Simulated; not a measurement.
# SrMnO3, PBEsol with spin-orbit coupling: a self-consistent calculation at fixed positions

Program: an electronic-structure code (development build), plane waves with its own PAW datasets. The cell is a known structure type with other elements put in, at an estimated volume. It was generated, and needn't be a real material.

## Input

Lengths are in Å, energies in eV and positions fractional. Keys for the starting density, mixing and convergence are left out.

```yaml
crystal:
  lattice:
    - [3.859044, 0.0, 0.0]
    - [0.0, 3.859044, 0.0]
    - [0.0, 0.0, 3.859044]
  atoms:
    - { symbol: Sr, position: [0.5, 0.5, 0.5] }
    - { symbol: Mn, position: [0.0, 0.0, 0.0], spin: 4.5, spin_axis: [0.0, 0.0, 1.0] }
    - { symbol: O, position: [0.5, 0.0, 0.0] }
    - { symbol: O, position: [0.0, 0.5, 0.0] }
    - { symbol: O, position: [0.0, 0.0, 0.5] }
kpoints:
  mp_grid: { grid: [5, 5, 5], shift: [0.0, 0.0, 0.0] }
magnetization:
  noncollinear: true
  spin_orbit: true
scf:
  occupations: { method: fermi_dirac }
hamiltonian:
  pseudopotentials: { kind: paw_fr }
  xc: pbesol
basis:
  ecutwfc: 420
```

## Result

- Free energy: -9048.1341 eV per cell, -1809.6268 eV per atom (its zero depends on the PAW datasets)
- Energy extrapolated to zero smearing: -9048.1015 eV per cell
- Valence electrons: 43
- k-points at the start of the run: 18
- Spin: spinor wavefunctions
- Total spin moment of the cell: about (0.0, 0.0, 3.0) μB

Electrons near each atom are the smooth valence density's integral over a sphere (radii in Å: Sr 1.40, Mn 1.40, O 0.95). The spheres may overlap, only waves up to 11 Å⁻¹ are summed, and the values aren't ionic charges. The spin moments are the program's own, under a smooth weight round each atom that overlaps its neighbours', so an atom can show some of a neighbour's spin and they needn't add up to the total.

| Atom | Electrons | Spin moment (x, y, z), μB |
|---|---|---|
| Sr 1 | 8.06 | 0.00, 0.00, 0.01 |
| Mn 2 | 15.54 | 0.00, 0.00, 2.52 |
| O 3 | 5.66 | 0.00, 0.00, 0.34 |
| O 4 | 5.66 | 0.00, 0.00, 0.34 |
| O 5 | 5.66 | 0.00, 0.00, 0.34 |

Long-wave Fourier components of the smooth valence density, as its integral over the cell times exp(-iG·r), in electrons:

| h k l | d, Å | Re | Im |
|---|---|---|---|
| 0 0 1 | 3.859 | 10.6 | 0.00 |
| 0 1 0 | 3.859 | 10.6 | 0.00 |
| 1 0 0 | 3.859 | 10.6 | 0.00 |
| 0 1 1 | 2.729 | 9.48 | 0.00 |
| 0 1 -1 | 2.729 | 9.48 | 0.00 |
| 1 0 1 | 2.729 | 9.48 | 0.00 |
| 1 0 -1 | 2.729 | 9.48 | 0.00 |
| 1 1 0 | 2.729 | 9.48 | 0.00 |
| 1 -1 0 | 2.729 | 9.48 | 0.00 |
| 1 1 1 | 2.228 | -5.04 | 0.00 |
| 1 1 -1 | 2.228 | -5.04 | 0.00 |
| 1 -1 1 | 2.228 | -5.04 | 0.00 |
| 1 -1 -1 | 2.228 | -5.04 | 0.00 |
| 0 0 2 | 1.929 | 17.7 | 0.00 |

This state isn't known to be the ground state.
